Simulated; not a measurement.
# PtF6Ir, a composed functional: a self-consistent calculation at fixed positions

Program: an electronic-structure code (development build), plane waves with its own PAW datasets. The cell is a known structure type with other elements put in, then strained and with its atoms displaced. It was generated, and needn't be a real material.

## Input

Lengths are in Å, energies in eV and positions fractional. Keys for the starting density, mixing and convergence are left out.

```yaml
crystal:
  lattice:
    - [2.53321, 4.51632, -0.014611]
    - [-2.552753, 4.527603, -0.032796]
    - [0.023337, -3.03996, 4.542146]
  atoms:
    - { symbol: Pt, position: [0.010341, 0.003527, 0.021765] }
    - { symbol: F, position: [0.245845, 0.625955, 0.726184] }
    - { symbol: F, position: [0.899679, 0.24867, 0.770447] }
    - { symbol: F, position: [0.64552, 0.860332, 0.739459] }
    - { symbol: F, position: [0.761654, 0.353811, 0.241329] }
    - { symbol: F, position: [0.131324, 0.755946, 0.280825] }
    - { symbol: F, position: [0.366417, 0.136013, 0.265208] }
    - { symbol: Ir, position: [0.513412, 0.509394, 0.509304] }
kpoints:
  mp_grid: { grid: [3, 3, 2], shift: [0, 0, 0] }
magnetization:
  spin_polarized: false
scf:
  occupations: { method: fermi_dirac }
hamiltonian:
  pseudopotentials: { kind: paw }
  xc: { exchange: pbe, correlation: pbe, exx: { coeff: 0.076 } }
basis:
  ecutwfc: 420
```

## Result

The hybrid ran on the mesh above. Its free energy and density were then corrected to a 4×4×4 mesh, by adding the change that a PBE run showed between the two meshes.

- Free energy: -29298.9782 eV per cell, -3662.3723 eV per atom (its zero depends on the PAW datasets)
- Valence electrons: 77
- k-points at the start of the run: 10
- Spin: not polarised

Electrons near each atom are the smooth valence density's integral over a sphere (radii in Å: Pt 1.40, F 0.96, Ir 1.40). The spheres may overlap, only waves up to 11 Å⁻¹ are summed, and the values aren't ionic charges.

| Atom | Electrons |
|---|---|
| Pt 1 | 17.54 |
| F 2 | 6.77 |
| F 3 | 6.75 |
| F 4 | 6.81 |
| F 5 | 6.85 |
| F 6 | 6.79 |
| F 7 | 6.79 |
| Ir 8 | 16.50 |

Long-wave Fourier components of the smooth valence density, as its integral over the cell times exp(-iG·r), in electrons:

| h k l | d, Å | Re | Im |
|---|---|---|---|
| 0 0 1 | 4.526 | -1.19 | -1.08 |
| 1 1 -1 | 4.304 | 0.86 | 0.73 |
| 1 0 0 | 4.208 | 2.85 | -0.45 |
| 0 1 0 | 4.207 | 1.16 | 0.01 |
| 1 1 0 | 3.745 | 28.8 | -3.00 |
| 0 1 -1 | 3.736 | 29.9 | -0.45 |
| 1 0 -1 | 3.705 | 29.5 | 2.32 |
| 1 1 -2 | 2.729 | 14.3 | 1.58 |
| 1 0 1 | 2.695 | 14.2 | -0.22 |
| 0 1 1 | 2.682 | 12.7 | -5.52 |
| 1 2 -1 | 2.598 | 5.32 | -1.18 |
| 2 1 -1 | 2.588 | 1.10 | -0.51 |
| 1 -1 0 | 2.543 | 4.99 | 0.51 |
| 0 1 -2 | 2.329 | -0.83 | 0.69 |

This state isn't known to be the ground state.
